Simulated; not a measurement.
# KF3Co, a composed functional: a self-consistent calculation at fixed positions

Program: an electronic-structure code (development build), plane waves with its own PAW datasets. The cell is disordered. It was generated, and needn't be a real material.

## Input

Lengths are in Å, energies in eV and positions fractional. Keys for the starting density, mixing and convergence are left out.

```yaml
crystal:
  lattice:
    - [4.234654, -0.174447, -0.009055]
    - [-0.448787, 4.002955, 0.688483]
    - [-0.457067, 0.024208, 4.207218]
  atoms:
    - { symbol: K, position: [0.376421, 0.562846, 0.253913] }
    - { symbol: F, position: [0.936656, 0.894987, 0.360095] }
    - { symbol: F, position: [0.692875, 0.855225, 0.699764] }
    - { symbol: F, position: [0.401785, 0.160836, 0.843911] }
    - { symbol: Co, position: [0.882548, 0.337, 0.760795] }
kpoints:
  mp_grid: { grid: [4, 5, 4], shift: [0.0, 0.0, 0.0] }
magnetization:
  spin_polarized: false
scf:
  occupations: { method: fermi_dirac }
  lower_state_search: "off"
hamiltonian:
  pseudopotentials: { kind: paw }
  xc: { exchange: { slater: 0.75, rpbe: 0.25 }, correlation: vwn5 }
basis:
  ecutwfc: 420
```

## Result

- Free energy: -8997.4081 eV per cell, -1799.4816 eV per atom (its zero depends on the PAW datasets)
- Energy extrapolated to zero smearing: -8997.2222 eV per cell
- Valence electrons: 47
- k-points at the start of the run: 42
- Spin: not polarised

Electrons near each atom are the smooth valence density's integral over a sphere (radii in Å: K 1.40, F 0.96, Co 1.39). The spheres may overlap, only waves up to 11 Å⁻¹ are summed, and the values aren't ionic charges.

| Atom | Electrons |
|---|---|
| K 1 | 7.91 |
| F 2 | 6.62 |
| F 3 | 6.63 |
| F 4 | 6.63 |
| Co 5 | 15.94 |

Long-wave Fourier components of the smooth valence density, as its integral over the cell times exp(-iG·r), in electrons:

| h k l | d, Å | Re | Im |
|---|---|---|---|
| 1 0 0 | 4.175 | 4.38 | 9.61 |
| 0 0 1 | 4.144 | -1.60 | 13.9 |
| 0 1 0 | 3.980 | -1.07 | -6.11 |
| 0 1 1 | 3.153 | 12.8 | -6.45 |
| 1 -1 0 | 3.094 | -1.49 | 6.06 |
| 1 0 -1 | 3.075 | 8.23 | -7.46 |
| 1 0 1 | 2.824 | -16.3 | -0.65 |
| 1 -1 -1 | 2.751 | -4.64 | 11.1 |
| 1 1 0 | 2.707 | -0.60 | -2.02 |
| 0 1 -1 | 2.652 | -16.3 | -6.42 |
| 1 1 1 | 2.333 | 9.99 | -13.5 |
| 1 -1 1 | 2.275 | -4.44 | -15.3 |
| 1 1 -1 | 2.205 | -14.2 | 7.59 |
| 2 0 0 | 2.087 | 2.14 | 17.3 |

This state isn't known to be the ground state.
